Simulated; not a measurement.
# Ag4Si4, a composed functional: a self-consistent calculation at fixed positions

Program: an electronic-structure code (development build), plane waves with its own PAW datasets. The cell is a known structure type with other elements put in, at an estimated volume. It was generated, and needn't be a real material.

## Input

Lengths are in Å, energies in eV and positions fractional. Keys for the starting density, mixing and convergence are left out.

```yaml
crystal:
  lattice:
    - [4.912001, 0.0, 0.0]
    - [0.0, 4.912001, 0.0]
    - [0.0, 0.0, 4.912001]
  atoms:
    - { symbol: Ag, position: [0.138, 0.138, 0.138] }
    - { symbol: Ag, position: [0.362, 0.862, 0.638] }
    - { symbol: Ag, position: [0.638, 0.362, 0.862] }
    - { symbol: Ag, position: [0.862, 0.638, 0.362] }
    - { symbol: Si, position: [0.845, 0.845, 0.845] }
    - { symbol: Si, position: [0.655, 0.155, 0.345] }
    - { symbol: Si, position: [0.345, 0.655, 0.155] }
    - { symbol: Si, position: [0.155, 0.345, 0.655] }
kpoints:
  mp_grid: { grid: [4, 4, 4], shift: [0.5, 0.5, 0.5] }
magnetization:
  spin_polarized: false
scf:
  occupations: { method: fermi_dirac }
  lower_state_search: "off"
hamiltonian:
  pseudopotentials: { kind: paw }
  xc: { exchange: rpw86, correlation: pbe }
basis:
  ecutwfc: 420
```

## Result

- Free energy: -33130.8604 eV per cell, -4141.3576 eV per atom (its zero depends on the PAW datasets)
- Energy extrapolated to zero smearing: -33130.8158 eV per cell
- Valence electrons: 92
- k-points at the start of the run: 4
- Spin: not polarised

Electrons near each atom are the smooth valence density's integral over a sphere (radii in Å: Ag 1.40, Si 1.40). The spheres may overlap, only waves up to 11 Å⁻¹ are summed, and the values aren't ionic charges.

| Atom | Electrons |
|---|---|
| Ag 1 | 18.40 |
| Ag 2 | 18.40 |
| Ag 3 | 18.40 |
| Ag 4 | 18.40 |
| Si 5 | 3.43 |
| Si 6 | 3.43 |
| Si 7 | 3.43 |
| Si 8 | 3.43 |

Long-wave Fourier components of the smooth valence density, as its integral over the cell times exp(-iG·r), in electrons:

| h k l | d, Å | Re | Im |
|---|---|---|---|
| 0 1 1 | 3.473 | 0.00 | -24.5 |
| 0 1 -1 | 3.473 | 0.00 | -24.5 |
| 1 0 1 | 3.473 | 0.00 | -24.5 |
| 1 0 -1 | 3.473 | 0.00 | 24.5 |
| 1 1 0 | 3.473 | 0.00 | -24.5 |
| 1 -1 0 | 3.473 | 0.00 | -24.5 |
| 1 1 1 | 2.836 | 13.7 | 19.4 |
| 1 1 -1 | 2.836 | 13.7 | -19.4 |
| 1 -1 1 | 2.836 | 13.7 | -19.4 |
| 1 -1 -1 | 2.836 | 13.7 | 19.4 |
| 0 0 2 | 2.456 | -7.56 | 0.00 |
| 0 2 0 | 2.456 | -7.56 | 0.00 |
| 2 0 0 | 2.456 | -7.56 | 0.00 |
| 0 1 2 | 2.197 | 0.00 | -23.6 |

This state isn't known to be the ground state.
